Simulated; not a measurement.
# Ca7F16, PBE: a self-consistent calculation at fixed positions

Program: an electronic-structure code (development build), plane waves with its own PAW datasets. The cell is a crystal's, with a point defect. It was generated, and needn't be a real material.

## Input

Lengths are in Å, energies in eV and positions fractional. Keys for the starting density, mixing and convergence are left out.

```yaml
crystal:
  lattice:
    - [0.0, 5.41179561, 5.41179561]
    - [5.41179561, 0.0, 5.41179561]
    - [5.41179561, 5.41179561, 0.0]
  atoms:
    - { symbol: Ca, position: [0.0, 0.0, 0.5] }
    - { symbol: Ca, position: [0.0, 0.5, 0.0] }
    - { symbol: Ca, position: [0.0, 0.5, 0.5] }
    - { symbol: Ca, position: [0.5, 0.0, 0.0] }
    - { symbol: Ca, position: [0.5, 0.0, 0.5] }
    - { symbol: Ca, position: [0.5, 0.5, 0.0] }
    - { symbol: Ca, position: [0.5, 0.5, 0.5] }
    - { symbol: F, position: [0.125, 0.125, 0.125], spin: 0.125 }
    - { symbol: F, position: [0.125, 0.125, 0.625], spin: 0.125 }
    - { symbol: F, position: [0.125, 0.625, 0.125], spin: 0.125 }
    - { symbol: F, position: [0.125, 0.625, 0.625] }
    - { symbol: F, position: [0.625, 0.125, 0.125], spin: 0.125 }
    - { symbol: F, position: [0.625, 0.125, 0.625] }
    - { symbol: F, position: [0.625, 0.625, 0.125] }
    - { symbol: F, position: [0.625, 0.625, 0.625] }
    - { symbol: F, position: [0.375, 0.375, 0.375] }
    - { symbol: F, position: [0.375, 0.375, 0.875] }
    - { symbol: F, position: [0.375, 0.875, 0.375] }
    - { symbol: F, position: [0.375, 0.875, 0.875], spin: 0.125 }
    - { symbol: F, position: [0.875, 0.375, 0.375] }
    - { symbol: F, position: [0.875, 0.375, 0.875], spin: 0.125 }
    - { symbol: F, position: [0.875, 0.875, 0.375], spin: 0.125 }
    - { symbol: F, position: [0.875, 0.875, 0.875], spin: 0.125 }
kpoints:
  mp_grid: { grid: [3, 3, 3], shift: [0.0, 0.0, 0.0] }
magnetization:
  spin_polarized: true
scf:
  occupations: { method: fermi_dirac, width: 0.0656 }
hamiltonian:
  pseudopotentials: { kind: paw }
  xc: pbe
basis:
  ecutwfc: 420
total_charge: -1
```

## Result

- Free energy: -25684.8946 eV per cell, -1116.7345 eV per atom (its zero depends on the PAW datasets)
- Energy extrapolated to zero smearing: -25684.8206 eV per cell
- Valence electrons: 183
- k-points at the start of the run: 4
- Spin: collinear
- Total spin moment of the cell: about 0.9 μB

Electrons near each atom are the smooth valence density's integral over a sphere (radii in Å: Ca 1.40, F 0.96). The spheres may overlap, only waves up to 11 Å⁻¹ are summed, and the values aren't ionic charges. The spin moments are the program's own, from other spheres that don't overlap.

| Atom | Electrons | Spin moment, μB |
|---|---|---|
| Ca 1 | 8.58 | 0.00 |
| Ca 2 | 8.58 | 0.00 |
| Ca 3 | 8.58 | 0.00 |
| Ca 4 | 8.58 | 0.00 |
| Ca 5 | 8.58 | 0.00 |
| Ca 6 | 8.58 | 0.00 |
| Ca 7 | 8.58 | 0.00 |
| F 8 | 6.68 | 0.10 |
| F 9 | 6.68 | 0.10 |
| F 10 | 6.68 | 0.10 |
| F 11 | 6.75 | 0.01 |
| F 12 | 6.68 | 0.10 |
| F 13 | 6.75 | 0.01 |
| F 14 | 6.75 | 0.01 |
| F 15 | 6.75 | 0.01 |
| F 16 | 6.75 | 0.01 |
| F 17 | 6.75 | 0.01 |
| F 18 | 6.75 | 0.01 |
| F 19 | 6.68 | 0.10 |
| F 20 | 6.75 | 0.01 |
| F 21 | 6.68 | 0.10 |
| F 22 | 6.68 | 0.10 |
| F 23 | 6.68 | 0.10 |

Long-wave Fourier components of the smooth valence density, as its integral over the cell times exp(-iG·r), in electrons:

| h k l | d, Å | Re | Im |
|---|---|---|---|
| 0 0 1 | 6.249 | -8.13 | 0.00 |
| 0 1 0 | 6.249 | -8.13 | 0.00 |
| 1 0 0 | 6.249 | -8.13 | 0.00 |
| 1 1 1 | 6.249 | -8.13 | 0.00 |
| 0 1 1 | 5.412 | -7.81 | 0.00 |
| 1 0 1 | 5.412 | -7.81 | 0.00 |
| 1 1 0 | 5.412 | -7.81 | 0.00 |
| 0 1 -1 | 3.827 | -6.64 | 0.00 |
| 1 0 -1 | 3.827 | -6.64 | 0.00 |
| 1 1 2 | 3.827 | -6.64 | 0.00 |
| 1 2 1 | 3.827 | -6.64 | 0.00 |
| 1 -1 0 | 3.827 | -6.64 | 0.00 |
| 2 1 1 | 3.827 | -6.64 | 0.00 |
| 0 1 2 | 3.263 | -5.97 | 0.00 |

This state isn't known to be the ground state.
